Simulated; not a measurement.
# FeKSe2O8, r2SCAN: a self-consistent calculation at fixed positions

Program: an electronic-structure code (development build), plane waves with its own PAW datasets. The cell is a known structure type with other elements put in, then strained and with its atoms displaced. It was generated, and needn't be a real material.

## Input

Lengths are in Å, energies in eV and positions fractional. Keys for the starting density, mixing and convergence are left out.

```yaml
crystal:
  lattice:
    - [4.186083, 2.647036, -0.000879]
    - [4.149752, -2.589675, -0.124562]
    - [0.80252, -0.182836, -7.901086]
  atoms:
    - { symbol: Fe, position: [0.985621, 0.022256, 0.001861], spin: 4.0 }
    - { symbol: K, position: [0.009418, 0.996837, 0.48987] }
    - { symbol: Se, position: [0.373608, 0.369459, 0.795039] }
    - { symbol: Se, position: [0.623316, 0.638832, 0.203205] }
    - { symbol: O, position: [0.230386, 0.2382, 0.940782] }
    - { symbol: O, position: [0.764026, 0.753249, 0.057209] }
    - { symbol: O, position: [0.324381, 0.289552, 0.63169] }
    - { symbol: O, position: [0.700847, 0.679139, 0.363795] }
    - { symbol: O, position: [0.708055, 0.248615, 0.825779] }
    - { symbol: O, position: [0.766348, 0.281911, 0.177968] }
    - { symbol: O, position: [0.264999, 0.772426, 0.188876] }
    - { symbol: O, position: [0.243445, 0.703415, 0.819423] }
kpoints:
  mp_grid: { grid: [4, 4, 3], shift: [0.0, 0.0, 0.5] }
magnetization:
  spin_polarized: true
scf:
  occupations: { method: fermi_dirac, width: 0.1486 }
hamiltonian:
  pseudopotentials: { kind: paw }
  xc: r2scan
basis:
  ecutwfc: 500
```

## Result

- Free energy: -21521.5809 eV per cell, -1793.4651 eV per atom (its zero depends on the PAW datasets)
- Energy extrapolated to zero smearing: -21521.5799 eV per cell
- Valence electrons: 105
- k-points at the start of the run: 26
- Spin: collinear
- Total spin moment of the cell: about 5.0 μB

Electrons near each atom are the smooth valence density's integral over a sphere (radii in Å: Fe 1.40, K 1.40, Se 1.40, O 0.95). The spheres may overlap, only waves up to 11 Å⁻¹ are summed, and the values aren't ionic charges. The spin moments are the program's own, from other spheres that don't overlap.

| Atom | Electrons | Spin moment, μB |
|---|---|---|
| Fe 1 | 15.78 | 3.92 |
| K 2 | 7.82 | 0.00 |
| Se 3 | 20.97 | 0.01 |
| Se 4 | 20.59 | 0.01 |
| O 5 | 6.08 | 0.10 |
| O 6 | 6.14 | 0.06 |
| O 7 | 6.11 | 0.02 |
| O 8 | 6.24 | 0.02 |
| O 9 | 6.10 | 0.10 |
| O 10 | 5.96 | 0.11 |
| O 11 | 5.93 | 0.08 |
| O 12 | 6.09 | 0.06 |

Long-wave Fourier components of the smooth valence density, as the integral over the cell of the density times exp(-iG·r), in electrons:

| h k l | d, Å | Re | Im |
|---|---|---|---|
| 0 0 1 | 7.881 | 28.1 | -0.85 |
| 1 0 0 | 4.461 | -2.34 | 0.75 |
| 0 1 0 | 4.386 | -2.17 | -1.77 |
| 1 1 0 | 4.140 | 19.5 | -1.13 |
| 0 1 1 | 4.009 | 32.3 | -3.10 |
| 0 0 2 | 3.941 | -8.22 | 0.85 |
| 1 0 1 | 3.920 | 31.8 | 0.00 |
| 1 1 1 | 3.854 | -22.8 | -1.14 |
| 1 0 -1 | 3.846 | -22.3 | 3.77 |
| 0 1 -1 | 3.677 | -23.9 | -0.65 |
| 1 1 -1 | 3.501 | 40.8 | -0.23 |
| 0 1 2 | 3.092 | 35.8 | -3.58 |
| 1 1 2 | 3.037 | -8.34 | 0.02 |
| 1 0 2 | 2.986 | 36.1 | 2.07 |

This state isn't known to be the ground state.
